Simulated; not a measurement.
# O8Be4Si2, PBE: a self-consistent calculation at fixed positions

Program: an electronic-structure code (development build), plane waves with its own PAW datasets. The cell is a known structure type with other elements put in, then strained and with its atoms displaced. It was generated, and needn't be a real material.

## Input

Lengths are in Å, energies in eV and positions fractional. Keys for the starting density, mixing and convergence are left out.

```yaml
crystal:
  lattice:
    - [4.979582, 0.0178, 0.047826]
    - [0.029884, 8.008553, 0.155653]
    - [0.028035, 0.054347, 2.807798]
  atoms:
    - { symbol: O, position: [0.366549, 0.328278, 0.033346] }
    - { symbol: O, position: [0.66492, 0.700369, 0.035603] }
    - { symbol: O, position: [0.832059, 0.185952, 0.054987] }
    - { symbol: O, position: [0.149011, 0.801098, 0.022655] }
    - { symbol: Be, position: [0.083366, 0.304235, 0.484278] }
    - { symbol: Be, position: [0.946697, 0.672253, 0.499399] }
    - { symbol: Be, position: [0.557709, 0.173628, 0.540144] }
    - { symbol: Be, position: [0.467997, 0.807952, 0.475295] }
    - { symbol: Si, position: [0.024748, 0.007228, 0.047052] }
    - { symbol: Si, position: [0.487627, 0.496857, 0.02099] }
    - { symbol: O, position: [0.209804, 0.0472, 0.480711] }
    - { symbol: O, position: [0.749627, 0.967287, 0.472191] }
    - { symbol: O, position: [0.740935, 0.467268, 0.487246] }
    - { symbol: O, position: [0.323489, 0.535635, 0.539962] }
kpoints:
  mp_grid: { grid: [4, 3, 6], shift: [0.0, 0.5, 0.5] }
magnetization:
  spin_polarized: false
scf:
  occupations: { method: fermi_dirac }
  lower_state_search: "off"
hamiltonian:
  pseudopotentials: { kind: paw }
  xc: pbe
basis:
  ecutwfc: 420
```

## Result

- Free energy: -6186.9611 eV per cell, -441.9258 eV per atom (its zero depends on the PAW datasets)
- Energy extrapolated to zero smearing: -6186.9611 eV per cell
- Valence electrons: 64
- k-points at the start of the run: 36
- Spin: not polarised

Electrons near each atom are the smooth valence density's integral over a sphere (radii in Å: O 0.95, Be 1.31, Si 1.40). The spheres may overlap, only waves up to 11 Å⁻¹ are summed, and the values aren't ionic charges.

| Atom | Electrons |
|---|---|
| O 1 | 6.01 |
| O 2 | 5.80 |
| O 3 | 5.83 |
| O 4 | 5.78 |
| Be 5 | 1.84 |
| Be 6 | 1.96 |
| Be 7 | 2.00 |
| Be 8 | 2.12 |
| Si 9 | 6.67 |
| Si 10 | 7.98 |
| O 11 | 5.97 |
| O 12 | 5.80 |
| O 13 | 5.80 |
| O 14 | 6.05 |

Long-wave Fourier components of the smooth valence density, as its integral over the cell times exp(-iG·r), in electrons:

| h k l | d, Å | Re | Im |
|---|---|---|---|
| 0 1 0 | 8.004 | -0.55 | 0.01 |
| 1 0 0 | 4.979 | -2.06 | 1.46 |
| 1 1 0 | 4.240 | 10.5 | 0.76 |
| 1 -1 0 | 4.215 | 10.9 | 0.57 |
| 0 2 0 | 4.002 | 4.89 | -0.61 |
| 1 2 0 | 3.130 | 1.51 | -1.52 |
| 1 -2 0 | 3.109 | -4.09 | 1.04 |
| 0 0 1 | 2.806 | -0.20 | -4.92 |
| 0 1 1 | 2.680 | -1.21 | -1.23 |
| 0 3 0 | 2.668 | -0.49 | -3.75 |
| 0 1 -1 | 2.616 | 0.53 | 2.84 |
| 2 0 0 | 2.489 | -17.7 | 0.74 |
| 1 0 1 | 2.465 | 2.66 | -0.80 |
| 1 0 -1 | 2.424 | -1.59 | 0.48 |

This state isn't known to be the ground state.
